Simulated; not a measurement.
# Cl7K3Cu2, a composed functional: a self-consistent calculation at fixed positions

Program: an electronic-structure code (development build), plane waves with its own PAW datasets. The cell is a known structure type with other elements put in, at an estimated volume. It was generated, and needn't be a real material.

## Input

Lengths are in Å, energies in eV and positions fractional. Keys for the starting density, mixing and convergence are left out.

```yaml
crystal:
  lattice:
    - [0.0, 4.765939, 0.0]
    - [4.765939, 0.0, 0.0]
    - [2.382969, 2.382969, -11.765768]
  atoms:
    - { symbol: Cl, position: [0.1898, 0.1898, 0.6204] }
    - { symbol: Cl, position: [0.8102, 0.8102, 0.3796] }
    - { symbol: K, position: [0.3171, 0.3171, 0.3658] }
    - { symbol: K, position: [0.6829, 0.6829, 0.6342] }
    - { symbol: K, position: [0.5, 0.5, 0.0] }
    - { symbol: Cl, position: [0.0942, 0.5942, 0.8116] }
    - { symbol: Cl, position: [0.5942, 0.0942, 0.8116] }
    - { symbol: Cl, position: [0.9058, 0.4058, 0.1884] }
    - { symbol: Cl, position: [0.4058, 0.9058, 0.1884] }
    - { symbol: Cl, position: [0.0, 0.0, 0.0] }
    - { symbol: Cu, position: [0.0959, 0.0959, 0.8082] }
    - { symbol: Cu, position: [0.9041, 0.9041, 0.1918] }
kpoints:
  mp_grid: { grid: [4, 4, 2], shift: [0.5, 0.5, 0.5] }
magnetization:
  spin_polarized: false
scf:
  occupations: { method: gaussian, width: 0.0141 }
  lower_state_search: "off"
hamiltonian:
  pseudopotentials: { kind: paw }
  xc: { exchange: pbe, correlation: none }
basis:
  ecutwfc: 420
```

## Result

- Free energy: -25168.1816 eV per cell, -2097.3485 eV per atom (its zero depends on the PAW datasets)
- Energy extrapolated to zero smearing: -25168.1813 eV per cell
- Valence electrons: 114
- k-points at the start of the run: 10
- Spin: not polarised

Electrons near each atom are the smooth valence density's integral over a sphere (radii in Å: Cl 1.28, K 1.40, Cu 1.40). The spheres may overlap, only waves up to 11 Å⁻¹ are summed, and the values aren't ionic charges.

| Atom | Electrons |
|---|---|
| Cl 1 | 6.28 |
| Cl 2 | 6.28 |
| K 3 | 7.82 |
| K 4 | 7.82 |
| K 5 | 7.80 |
| Cl 6 | 6.30 |
| Cl 7 | 6.30 |
| Cl 8 | 6.30 |
| Cl 9 | 6.30 |
| Cl 10 | 6.32 |
| Cu 11 | 18.73 |
| Cu 12 | 18.73 |

Long-wave Fourier components of the smooth valence density, as its integral over the cell times exp(-iG·r), in electrons:

| h k l | d, Å | Re | Im |
|---|---|---|---|
| 0 0 1 | 11.766 | 17.5 | 0.00 |
| 0 0 2 | 5.883 | -30.5 | 0.00 |
| 0 1 0 | 4.671 | 24.4 | 0.00 |
| 0 1 1 | 4.671 | 24.4 | 0.00 |
| 1 0 0 | 4.671 | 24.4 | 0.00 |
| 1 0 1 | 4.671 | 24.4 | 0.00 |
| 0 1 2 | 4.073 | -5.87 | 0.00 |
| 1 0 2 | 4.073 | -5.87 | 0.00 |
| 0 1 -1 | 4.073 | -5.87 | 0.00 |
| 1 0 -1 | 4.073 | -5.87 | 0.00 |
| 0 0 3 | 3.922 | -18.5 | 0.00 |
| 1 1 1 | 3.370 | 42.7 | 0.00 |
| 1 -1 0 | 3.370 | 42.7 | 0.00 |
| 0 1 3 | 3.349 | -33.1 | 0.00 |

This state isn't known to be the ground state.
